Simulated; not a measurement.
# Ba2Zn2S2O2, PBE: a self-consistent calculation at fixed positions

Program: an electronic-structure code (development build), plane waves with its own PAW datasets. The cell is strained, with displaced atoms. It was generated, and needn't be a real material.

## Input

Lengths are in Å, energies in eV and positions fractional. Keys for the starting density, mixing and convergence are left out.

```yaml
crystal:
  lattice:
    - [4.096177, 0.080086, 0.071693]
    - [1.918171, -6.290064, -0.015549]
    - [-0.1107, -0.04892, -5.948384]
  atoms:
    - { symbol: Ba, position: [0.396772, 0.220306, 0.749241] }
    - { symbol: Ba, position: [0.620924, 0.783807, 0.259495] }
    - { symbol: Zn, position: [0.102918, 0.807063, 0.751922] }
    - { symbol: Zn, position: [0.908447, 0.188637, 0.259423] }
    - { symbol: S, position: [0.675799, 0.614163, 0.753531] }
    - { symbol: S, position: [0.30874, 0.380814, 0.245203] }
    - { symbol: O, position: [0.003195, 0.998796, 0.001061] }
    - { symbol: O, position: [0.008133, 0.975297, 0.507749] }
kpoints:
  mp_grid: { grid: [5, 3, 3], shift: [0.5, 0.0, 0.5] }
magnetization:
  spin_polarized: false
scf:
  occupations: { method: fermi_dirac }
  lower_state_search: "off"
hamiltonian:
  pseudopotentials: { kind: paw }
  xc: pbe
basis:
  ecutwfc: 420
```

## Result

- Free energy: -21485.1208 eV per cell, -2685.6401 eV per atom (its zero depends on the PAW datasets)
- Energy extrapolated to zero smearing: -21485.1208 eV per cell
- Valence electrons: 68
- k-points at the start of the run: 23
- Spin: not polarised

Electrons near each atom are the smooth valence density's integral over a sphere (radii in Å: Ba 1.40, Zn 1.40, S 1.32, O 0.95). The spheres may overlap, only waves up to 11 Å⁻¹ are summed, and the values aren't ionic charges.

| Atom | Electrons |
|---|---|
| Ba 1 | 7.39 |
| Ba 2 | 7.40 |
| Zn 3 | 12.07 |
| Zn 4 | 11.65 |
| S 5 | 5.41 |
| S 6 | 5.39 |
| O 7 | 5.66 |
| O 8 | 5.72 |

Long-wave Fourier components of the smooth valence density, as the integral over the cell of the density times exp(-iG·r), in electrons:

| h k l | d, Å | Re | Im |
|---|---|---|---|
| 0 1 0 | 6.326 | 14.7 | 0.91 |
| 0 0 1 | 5.945 | -0.68 | 0.28 |
| 0 1 1 | 4.365 | -13.1 | -0.75 |
| 0 1 -1 | 4.300 | 12.5 | -0.20 |
| 1 0 0 | 3.939 | 15.0 | -0.64 |
| 1 1 0 | 3.849 | 15.8 | 0.50 |
| 1 0 -1 | 3.344 | -9.84 | 0.36 |
| 1 1 -1 | 3.274 | 8.63 | -1.22 |
| 1 0 1 | 3.226 | 9.28 | -1.08 |
| 1 1 1 | 3.189 | -8.83 | 1.05 |
| 0 2 0 | 3.163 | -9.89 | 1.36 |
| 1 -1 0 | 2.997 | 13.3 | -0.84 |
| 0 0 2 | 2.973 | -19.5 | 1.03 |
| 1 2 0 | 2.880 | 12.4 | 1.28 |

This state isn't known to be the ground state.
